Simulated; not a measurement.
# H3GaCl6, a composed functional: a self-consistent calculation at fixed positions

Program: an electronic-structure code (development build), plane waves with its own PAW datasets. The cell is a known structure type with other elements put in, then strained and with its atoms displaced. It was generated, and needn't be a real material.

## Input

Lengths are in Å, energies in eV and positions fractional. Keys for the starting density, mixing and convergence are left out.

```yaml
crystal:
  lattice:
    - [0.026249, 4.491237, 4.487021]
    - [4.516555, 0.026668, 4.486602]
    - [4.496841, 4.471104, 0.046382]
  atoms:
    - { symbol: H, position: [0.736736, 0.783749, 0.769519] }
    - { symbol: H, position: [0.259657, 0.246987, 0.232028] }
    - { symbol: H, position: [0.014268, 0.997856, 0.993258] }
    - { symbol: Ga, position: [0.493868, 0.481147, 0.53542] }
    - { symbol: Cl, position: [0.289206, 0.691523, 0.700431] }
    - { symbol: Cl, position: [0.724519, 0.309701, 0.68635] }
    - { symbol: Cl, position: [0.758057, 0.283143, 0.309508] }
    - { symbol: Cl, position: [0.328467, 0.695585, 0.287229] }
    - { symbol: Cl, position: [0.704221, 0.707981, 0.324868] }
    - { symbol: Cl, position: [0.292748, 0.27008, 0.750527] }
kpoints:
  mp_grid: { grid: [4, 4, 4], shift: [0.0, 0.5, 0.0] }
magnetization:
  spin_polarized: false
scf:
  occupations: { method: fermi_dirac }
  lower_state_search: "off"
hamiltonian:
  pseudopotentials: { kind: paw }
  xc: { exchange: r2scan, correlation: pbe }
basis:
  ecutwfc: 500
```

## Result

- Free energy: -10315.0062 eV per cell, -1031.5006 eV per atom (its zero depends on the PAW datasets)
- Energy extrapolated to zero smearing: -10314.8377 eV per cell
- Valence electrons: 58
- k-points at the start of the run: 32
- Spin: not polarised

Electrons near each atom are the smooth valence density's integral over a sphere (radii in Å: H 0.66, Ga 1.40, Cl 1.28). The spheres may overlap, only waves up to 11 Å⁻¹ are summed, and the values aren't ionic charges.

| Atom | Electrons |
|---|---|
| H 1 | 0.37 |
| H 2 | 0.38 |
| H 3 | 0.35 |
| Ga 4 | 17.21 |
| Cl 5 | 6.98 |
| Cl 6 | 6.88 |
| Cl 7 | 6.51 |
| Cl 8 | 6.59 |
| Cl 9 | 6.51 |
| Cl 10 | 6.62 |

Long-wave Fourier components of the smooth valence density, as its integral over the cell times exp(-iG·r), in electrons:

| h k l | d, Å | Re | Im |
|---|---|---|---|
| 1 1 1 | 5.205 | -21.9 | 1.96 |
| 1 0 0 | 5.165 | -18.1 | 0.15 |
| 0 1 0 | 5.164 | -19.2 | -1.64 |
| 0 0 1 | 5.134 | -19.5 | 2.92 |
| 0 1 1 | 4.493 | 21.9 | -2.39 |
| 1 0 1 | 4.468 | 21.3 | -5.39 |
| 1 1 0 | 4.463 | 20.7 | -1.45 |
| 1 2 1 | 3.183 | 6.31 | 0.12 |
| 2 1 1 | 3.174 | 5.10 | 0.55 |
| 1 1 2 | 3.170 | 6.35 | -4.89 |
| 1 -1 0 | 3.166 | 5.78 | 1.35 |
| 1 0 -1 | 3.151 | 4.71 | -0.22 |
| 0 1 -1 | 3.141 | 5.38 | 2.35 |
| 1 2 2 | 2.718 | -4.77 | 1.52 |

This state isn't known to be the ground state.
